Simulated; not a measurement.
# CdSnCuS4, PBE: a self-consistent calculation at fixed positions

Program: an electronic-structure code (development build), plane waves with its own PAW datasets. The cell is a crystal's, with a point defect. It was generated, and needn't be a real material.

## Input

Lengths are in Å, energies in eV and positions fractional. Keys for the starting density, mixing and convergence are left out.

```yaml
crystal:
  lattice:
    - [0.067089, 5.862819, -0.039276]
    - [5.618876, 0.067089, -0.105444]
    - [2.945596, 3.003175, -5.356517]
  atoms:
    - { symbol: Cd, position: [0.996093, 0.997093, 0.000122] }
    - { symbol: Sn, position: [0.508474, 0.51928, 0.987836] }
    - { symbol: Cu, position: [0.745167, 0.235305, 0.500876] }
    - { symbol: S, position: [0.596637, 0.592028, 0.281174] }
    - { symbol: S, position: [0.389063, 0.877076, 0.733668] }
    - { symbol: S, position: [0.117785, 0.121864, 0.281496] }
    - { symbol: S, position: [0.869508, 0.398112, 0.726872] }
kpoints:
  mp_grid: { grid: [4, 4, 4], shift: [0.5, 0.0, 0.0] }
magnetization:
  spin_polarized: true
  magnetic_field: -10.84
scf:
  occupations: { method: fermi_dirac, width: 0.0787 }
hamiltonian:
  pseudopotentials: { kind: paw }
  xc: pbe
basis:
  ecutwfc: 420
```

## Result

- Free energy: -24514.1051 eV per cell, -3502.0150 eV per atom (its zero depends on the PAW datasets)
- Energy extrapolated to zero smearing: -24514.0404 eV per cell
- Valence electrons: 77
- k-points at the start of the run: 32
- Spin: collinear
- Total spin moment of the cell: about -0.1 μB

Electrons near each atom are the smooth valence density's integral over a sphere (radii in Å: Cd 1.40, Sn 1.40, Cu 1.40, S 1.32). The spheres may overlap, only waves up to 11 Å⁻¹ are summed, and the values aren't ionic charges. The spin moments are the program's own, from other spheres that don't overlap.

| Atom | Electrons | Spin moment, μB |
|---|---|---|
| Cd 1 | 18.70 | 0.00 |
| Sn 2 | 12.35 | 0.00 |
| Cu 3 | 18.59 | -0.02 |
| S 4 | 5.28 | -0.01 |
| S 5 | 5.39 | 0.00 |
| S 6 | 5.25 | -0.01 |
| S 7 | 5.30 | 0.00 |

Long-wave Fourier components of the smooth valence density, as its integral over the cell times exp(-iG·r), in electrons:

| h k l | d, Å | Re | Im |
|---|---|---|---|
| 0 0 1 | 5.281 | 8.29 | 1.02 |
| 1 0 1 | 5.154 | 5.50 | -17.0 |
| 1 0 0 | 5.096 | 4.70 | 17.9 |
| 0 1 1 | 5.037 | 3.66 | 18.0 |
| 0 1 0 | 4.881 | 6.67 | -15.4 |
| 1 1 1 | 4.102 | 9.59 | -2.29 |
| 1 -1 0 | 4.009 | 9.30 | 1.36 |
| 1 1 2 | 3.299 | 38.1 | 14.1 |
| 1 -1 -1 | 3.221 | 36.8 | 10.8 |
| 1 1 0 | 3.183 | 37.7 | -10.4 |
| 1 -1 1 | 3.166 | 37.0 | -11.0 |
| 1 0 2 | 3.036 | 6.00 | 13.9 |
| 0 1 2 | 3.035 | 7.21 | -14.3 |
| 1 0 -1 | 3.001 | 6.45 | -13.0 |

This state isn't known to be the ground state.
